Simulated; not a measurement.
# Cu2CaS2, a composed functional: a self-consistent calculation at fixed positions

Program: an electronic-structure code (development build), plane waves with its own PAW datasets. The cell is strained, with displaced atoms. It was generated, and needn't be a real material.

## Input

Lengths are in Å, energies in eV and positions fractional. Keys for the starting density, mixing and convergence are left out.

```yaml
crystal:
  lattice:
    - [1.932893, 3.342444, 0.006231]
    - [-1.943372, 3.348494, -0.000147]
    - [0.010559, 0.005816, 6.429159]
  atoms:
    - { symbol: Cu, position: [0.337674, 0.316812, 0.380603], spin: 1.0 }
    - { symbol: Cu, position: [0.673811, 0.653147, 0.627352], spin: 1.0 }
    - { symbol: Ca, position: [0.005485, 0.995977, 0.990277] }
    - { symbol: S, position: [0.331678, 0.340604, 0.744131] }
    - { symbol: S, position: [0.664587, 0.669905, 0.253352] }
kpoints:
  mp_grid: { grid: [3, 3, 2], shift: [0, 0, 0] }
magnetization:
  spin_polarized: true
scf:
  occupations: { method: methfessel_paxton, width: 0.1138 }
hamiltonian:
  pseudopotentials: { kind: paw }
  xc: { preset: r2scan0, exx: 0.172 }
basis:
  ecutwfc: 500
```

## Result

The hybrid ran on the mesh above. Its free energy and density were then corrected to a 5×5×3 mesh, by adding the change that an r2SCAN run showed between the two meshes.

- Free energy: -16898.0959 eV per cell, -3379.6192 eV per atom (its zero depends on the PAW datasets)
- Valence electrons: 60
- k-points at the start of the run: 10
- Spin: collinear, with every site's spin moment under 0.01 μB

Electrons near each atom are the smooth valence density's integral over a sphere (radii in Å: Cu 1.40, Ca 1.40, S 1.32). The spheres may overlap, only waves up to 11 Å⁻¹ are summed, and the values aren't ionic charges.

| Atom | Electrons |
|---|---|
| Cu 1 | 18.74 |
| Cu 2 | 18.76 |
| Ca 3 | 8.51 |
| S 4 | 5.60 |
| S 5 | 5.56 |

Long-wave Fourier components of the smooth valence density, as its integral over the cell times exp(-iG·r), in electrons:

| h k l | d, Å | Re | Im |
|---|---|---|---|
| 0 0 1 | 6.429 | -17.2 | 1.13 |
| 0 1 0 | 3.359 | -12.1 | -1.15 |
| 1 0 0 | 3.349 | -12.1 | 0.29 |
| 1 1 0 | 3.345 | -12.7 | -0.91 |
| 0 0 2 | 3.215 | 0.52 | 0.61 |
| 0 1 -1 | 2.979 | 28.9 | 3.34 |
| 1 0 1 | 2.975 | 2.63 | 0.70 |
| 0 1 1 | 2.974 | 2.57 | -0.16 |
| 1 1 1 | 2.970 | 29.2 | 1.29 |
| 1 0 -1 | 2.966 | 29.0 | -0.86 |
| 1 1 -1 | 2.966 | 3.40 | -1.09 |
| 0 1 -2 | 2.325 | -16.4 | -3.76 |
| 1 0 2 | 2.324 | 27.7 | -1.47 |
| 0 1 2 | 2.320 | 27.7 | 1.60 |

This state isn't known to be the ground state.
